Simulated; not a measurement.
# TlC, a composed functional: a self-consistent calculation at fixed positions

Program: an electronic-structure code (development build), plane waves with its own PAW datasets. The cell is strained, with displaced atoms. It was generated, and needn't be a real material.

## Input

Lengths are in Å, energies in eV and positions fractional. Keys for the starting density, mixing and convergence are left out.

```yaml
crystal:
  lattice:
    - [3.953084, 0.136259, 0.130954]
    - [0.136259, 4.169223, 0.211127]
    - [0.130954, 0.211127, 3.964678]
  atoms:
    - { symbol: Tl, position: [0.022018, 0.052106, 0.977533] }
    - { symbol: C, position: [0.474902, 0.459429, 0.448833] }
kpoints:
  mp_grid: { grid: [5, 4, 5], shift: [0.5, 0.5, 0.0] }
magnetization:
  spin_polarized: false
scf:
  occupations: { method: fermi_dirac }
  lower_state_search: "off"
hamiltonian:
  pseudopotentials: { kind: paw }
  xc:
    exchange: { pbe: { weight: 1.0, kappa: 1.185, mu: 0.1394 } }
    correlation: pbe
basis:
  ecutwfc: 420
```

## Result

- Free energy: -11552.0260 eV per cell, -5776.0130 eV per atom (its zero depends on the PAW datasets)
- Energy extrapolated to zero smearing: -11551.9757 eV per cell
- Valence electrons: 17
- k-points at the start of the run: 50
- Spin: not polarised

Electrons near each atom are the smooth valence density's integral over a sphere (radii in Å: Tl 1.40, C 1.06). The spheres may overlap, only waves up to 11 Å⁻¹ are summed, and the values aren't ionic charges.

| Atom | Electrons |
|---|---|
| Tl 1 | 11.07 |
| C 2 | 2.92 |

Long-wave Fourier components of the smooth valence density, as its integral over the cell times exp(-iG·r), in electrons:

| h k l | d, Å | Re | Im |
|---|---|---|---|
| 0 1 0 | 4.146 | 5.71 | -3.63 |
| 0 0 1 | 3.943 | 5.96 | 0.34 |
| 1 0 0 | 3.941 | 5.85 | -1.64 |
| 0 1 1 | 3.012 | 8.60 | -0.12 |
| 1 1 0 | 2.949 | 7.95 | -2.20 |
| 1 0 1 | 2.877 | 8.36 | 0.94 |
| 1 -1 0 | 2.772 | 8.08 | 1.00 |
| 0 1 -1 | 2.724 | 7.33 | -2.91 |
| 1 0 -1 | 2.706 | 7.67 | -1.98 |
| 1 1 1 | 2.507 | 4.11 | -2.85 |
| 1 -1 -1 | 2.294 | 3.67 | 0.76 |
| 1 -1 1 | 2.242 | 3.23 | 1.25 |
| 1 1 -1 | 2.239 | 2.63 | -2.78 |
| 0 2 0 | 2.073 | 4.22 | -1.98 |

This state isn't known to be the ground state.
